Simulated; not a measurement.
# La4Cu4Au4S4, PBE: a self-consistent calculation at fixed positions

Program: an electronic-structure code (development build), plane waves with its own PAW datasets. The cell is a known structure type with other elements put in, at an estimated volume. It was generated, and needn't be a real material.

## Input

Lengths are in Å, energies in eV and positions fractional. Keys for the starting density, mixing and convergence are left out.

```yaml
crystal:
  lattice:
    - [6.153447, 0.0, 0.0]
    - [0.0, 7.360074, 0.0]
    - [-0.622014, 0.0, 7.045907]
  atoms:
    - { symbol: La, position: [0.35383, 0.03108, 0.22166] }
    - { symbol: La, position: [0.64617, 0.53108, 0.27834] }
    - { symbol: La, position: [0.64617, 0.96892, 0.77834] }
    - { symbol: La, position: [0.35383, 0.46892, 0.72166] }
    - { symbol: Cu, position: [0.12498, 0.39784, 0.27801] }
    - { symbol: Cu, position: [0.87502, 0.89784, 0.22199] }
    - { symbol: Cu, position: [0.87502, 0.60216, 0.72199] }
    - { symbol: Cu, position: [0.12498, 0.10216, 0.77801] }
    - { symbol: Au, position: [0.06688, 0.66396, 0.04289] }
    - { symbol: Au, position: [0.93312, 0.16396, 0.45711] }
    - { symbol: Au, position: [0.93312, 0.33604, 0.95711] }
    - { symbol: Au, position: [0.06688, 0.83604, 0.54289] }
    - { symbol: S, position: [0.59187, 0.27128, 0.00154] }
    - { symbol: S, position: [0.40813, 0.77128, 0.49846] }
    - { symbol: S, position: [0.40813, 0.72872, 0.99846] }
    - { symbol: S, position: [0.59187, 0.22872, 0.50154] }
kpoints:
  mp_grid: { grid: [3, 3, 3], shift: [0.0, 0.0, 0.5] }
magnetization:
  spin_polarized: false
scf:
  occupations: { method: gaussian, width: 0.0215 }
  lower_state_search: "off"
hamiltonian:
  pseudopotentials: { kind: paw }
  xc: pbe
basis:
  ecutwfc: 420
```

## Result

- Free energy: -107716.4425 eV per cell, -6732.2777 eV per atom (its zero depends on the PAW datasets)
- Energy extrapolated to zero smearing: -107716.4407 eV per cell
- Valence electrons: 220
- k-points at the start of the run: 10
- Spin: not polarised

Electrons near each atom are the smooth valence density's integral over a sphere (radii in Å: La 1.40, Cu 1.40, Au 1.40, S 1.32). The spheres may overlap, only waves up to 11 Å⁻¹ are summed, and the values aren't ionic charges.

| Atom | Electrons |
|---|---|
| La 1 | 8.32 |
| La 2 | 8.32 |
| La 3 | 8.32 |
| La 4 | 8.32 |
| Cu 5 | 18.57 |
| Cu 6 | 18.57 |
| Cu 7 | 18.57 |
| Cu 8 | 18.57 |
| Au 9 | 18.20 |
| Au 10 | 18.20 |
| Au 11 | 18.20 |
| Au 12 | 18.20 |
| S 13 | 5.73 |
| S 14 | 5.73 |
| S 15 | 5.73 |
| S 16 | 5.73 |

Long-wave Fourier components of the smooth valence density, as its integral over the cell times exp(-iG·r), in electrons:

| h k l | d, Å | Re | Im |
|---|---|---|---|
| 1 0 0 | 6.130 | 74.5 | 0.00 |
| 0 1 1 | 5.090 | -19.2 | 0.00 |
| 0 1 -1 | 5.090 | -19.2 | 0.00 |
| 1 1 0 | 4.710 | -2.06 | 0.00 |
| 1 -1 0 | 4.710 | 2.06 | 0.00 |
| 1 1 -1 | 4.044 | -41.3 | 0.00 |
| 1 -1 -1 | 4.044 | -41.3 | 0.00 |
| 1 1 1 | 3.799 | 1.78 | 0.00 |
| 1 -1 1 | 3.799 | 1.78 | 0.00 |
| 0 2 0 | 3.680 | -1.55 | 0.00 |
| 0 0 2 | 3.523 | -18.6 | 0.00 |
| 0 2 1 | 3.262 | 38.4 | 0.00 |
| 0 2 -1 | 3.262 | -38.4 | 0.00 |
| 0 1 2 | 3.178 | 32.7 | 0.00 |

This state isn't known to be the ground state.
